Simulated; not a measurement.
# S6In2Zn3, PBE: a self-consistent calculation at fixed positions

Program: an electronic-structure code (development build), plane waves with its own PAW datasets. The cell is disordered. It was generated, and needn't be a real material.

## Input

Lengths are in Å, energies in eV and positions fractional. Keys for the starting density, mixing and convergence are left out.

```yaml
crystal:
  lattice:
    - [6.016885, 0.166223, -0.732902]
    - [1.282422, 6.839843, -0.924511]
    - [-0.938255, -0.212244, 6.884442]
  atoms:
    - { symbol: S, position: [0.838168, 0.299186, 0.463824] }
    - { symbol: In, position: [0.453368, 0.158363, 0.580623] }
    - { symbol: In, position: [0.470471, 0.67284, 0.504939] }
    - { symbol: S, position: [0.128377, 0.406787, 0.26625] }
    - { symbol: Zn, position: [0.099481, 0.602535, 0.923855] }
    - { symbol: S, position: [0.736857, 0.71975, 0.162183] }
    - { symbol: Zn, position: [0.070204, 0.995539, 0.196954] }
    - { symbol: S, position: [0.35245, 0.901436, 0.897247] }
    - { symbol: S, position: [0.958884, 0.220128, 0.859924] }
    - { symbol: S, position: [0.600033, 0.209048, 0.040031] }
    - { symbol: Zn, position: [0.939328, 0.849912, 0.580858] }
kpoints:
  mp_grid: { grid: [3, 3, 3], shift: [0.0, 0.5, 0.5] }
magnetization:
  spin_polarized: false
scf:
  occupations: { method: fermi_dirac }
  lower_state_search: "off"
hamiltonian:
  pseudopotentials: { kind: paw }
  xc: pbe
basis:
  ecutwfc: 420
```

## Result

- Free energy: -26560.1396 eV per cell, -2414.5581 eV per atom (its zero depends on the PAW datasets)
- Energy extrapolated to zero smearing: -26560.0248 eV per cell
- Valence electrons: 98
- k-points at the start of the run: 14
- Spin: not polarised

Electrons near each atom are the smooth valence density's integral over a sphere (radii in Å: S 1.32, In 1.40, Zn 1.40). The spheres may overlap, only waves up to 11 Å⁻¹ are summed, and the values aren't ionic charges.

| Atom | Electrons |
|---|---|
| S 1 | 4.96 |
| In 2 | 11.23 |
| In 3 | 11.22 |
| S 4 | 4.97 |
| Zn 5 | 10.74 |
| S 6 | 4.93 |
| Zn 7 | 10.77 |
| S 8 | 4.94 |
| S 9 | 4.94 |
| S 10 | 4.91 |
| Zn 11 | 10.80 |

Long-wave Fourier components of the smooth valence density, as its integral over the cell times exp(-iG·r), in electrons:

| h k l | d, Å | Re | Im |
|---|---|---|---|
| 0 1 0 | 6.779 | 9.14 | 6.64 |
| 0 0 1 | 6.660 | -8.06 | 0.97 |
| 1 0 0 | 5.762 | 10.3 | -6.24 |
| 0 1 -1 | 5.110 | -1.92 | -0.83 |
| 1 0 -1 | 4.934 | 13.5 | -0.18 |
| 1 1 0 | 4.859 | 5.00 | 6.37 |
| 1 1 -1 | 4.598 | 6.99 | 5.76 |
| 0 1 1 | 4.458 | -5.42 | -2.47 |
| 1 -1 0 | 4.035 | -0.10 | -5.26 |
| 1 0 1 | 3.945 | 14.9 | -11.1 |
| 1 -1 -1 | 3.572 | -15.7 | 11.9 |
| 1 1 1 | 3.482 | -12.2 | -3.85 |
| 0 2 0 | 3.389 | -8.14 | -10.1 |
| 1 -1 1 | 3.342 | -9.52 | -11.9 |

This state isn't known to be the ground state.
